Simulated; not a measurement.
# Sr2P2Ag2, a composed functional: a self-consistent calculation at fixed positions

Program: an electronic-structure code (development build), plane waves with its own PAW datasets. The cell is a known structure type with other elements put in, then strained and with its atoms displaced. It was generated, and needn't be a real material.

## Input

Lengths are in Å, energies in eV and positions fractional. Keys for the starting density, mixing and convergence are left out.

```yaml
crystal:
  lattice:
    - [2.206901, 3.860696, 0.104977]
    - [-2.230271, 3.874189, 0.121051]
    - [-0.031562, 0.256235, 8.728936]
  atoms:
    - { symbol: Sr, position: [0.005715, 0.004263, 0.995857] }
    - { symbol: Sr, position: [0.999261, 0.037449, 0.495628] }
    - { symbol: P, position: [0.343118, 0.335214, 0.22521] }
    - { symbol: P, position: [0.682403, 0.671694, 0.77111] }
    - { symbol: Ag, position: [0.358879, 0.330891, 0.753121] }
    - { symbol: Ag, position: [0.631526, 0.702905, 0.242433] }
kpoints:
  mp_grid: { grid: [3, 3, 1], shift: [0, 0, 0] }
magnetization:
  spin_polarized: false
scf:
  occupations: { method: fermi_dirac }
hamiltonian:
  pseudopotentials: { kind: paw }
  xc: { exchange: pbesol, correlation: pbesol, exx: { coeff: 0.07 } }
basis:
  ecutwfc: 420
```

## Result

The hybrid ran on the mesh above. Its free energy and density were then corrected to a 5×5×2 mesh, by adding the change that a PBEsol run showed between the two meshes.

- Free energy: -23538.1674 eV per cell, -3923.0279 eV per atom (its zero depends on the PAW datasets)
- Valence electrons: 68
- k-points at the start of the run: 5
- Spin: not polarised

Electrons near each atom are the smooth valence density's integral over a sphere (radii in Å: Sr 1.40, P 1.39, Ag 1.40). The spheres may overlap, only waves up to 11 Å⁻¹ are summed, and the values aren't ionic charges.

| Atom | Electrons |
|---|---|
| Sr 1 | 8.02 |
| Sr 2 | 7.96 |
| P 3 | 4.45 |
| P 4 | 4.43 |
| Ag 5 | 18.16 |
| Ag 6 | 18.17 |

Long-wave Fourier components of the smooth valence density, as the integral over the cell of the density times exp(-iG·r), in electrons:

| h k l | d, Å | Re | Im |
|---|---|---|---|
| 0 0 1 | 8.718 | 2.55 | 0.02 |
| 0 0 2 | 4.359 | -24.0 | -0.30 |
| 1 1 0 | 3.862 | -4.08 | -0.45 |
| 0 1 0 | 3.857 | -2.47 | -0.27 |
| 1 0 0 | 3.838 | -10.0 | -0.55 |
| 1 1 1 | 3.610 | -21.8 | 2.18 |
| 0 1 1 | 3.574 | 20.9 | -1.17 |
| 1 0 1 | 3.543 | 15.9 | 0.99 |
| 1 0 -1 | 3.483 | -17.7 | -0.91 |
| 0 1 -1 | 3.482 | -21.7 | 4.11 |
| 1 1 -1 | 3.457 | 20.2 | -0.81 |
| 1 1 2 | 2.978 | 21.2 | -1.51 |
| 0 1 2 | 2.941 | 20.9 | -1.56 |
| 1 0 2 | 2.914 | 26.9 | 1.32 |

This state isn't known to be the ground state.
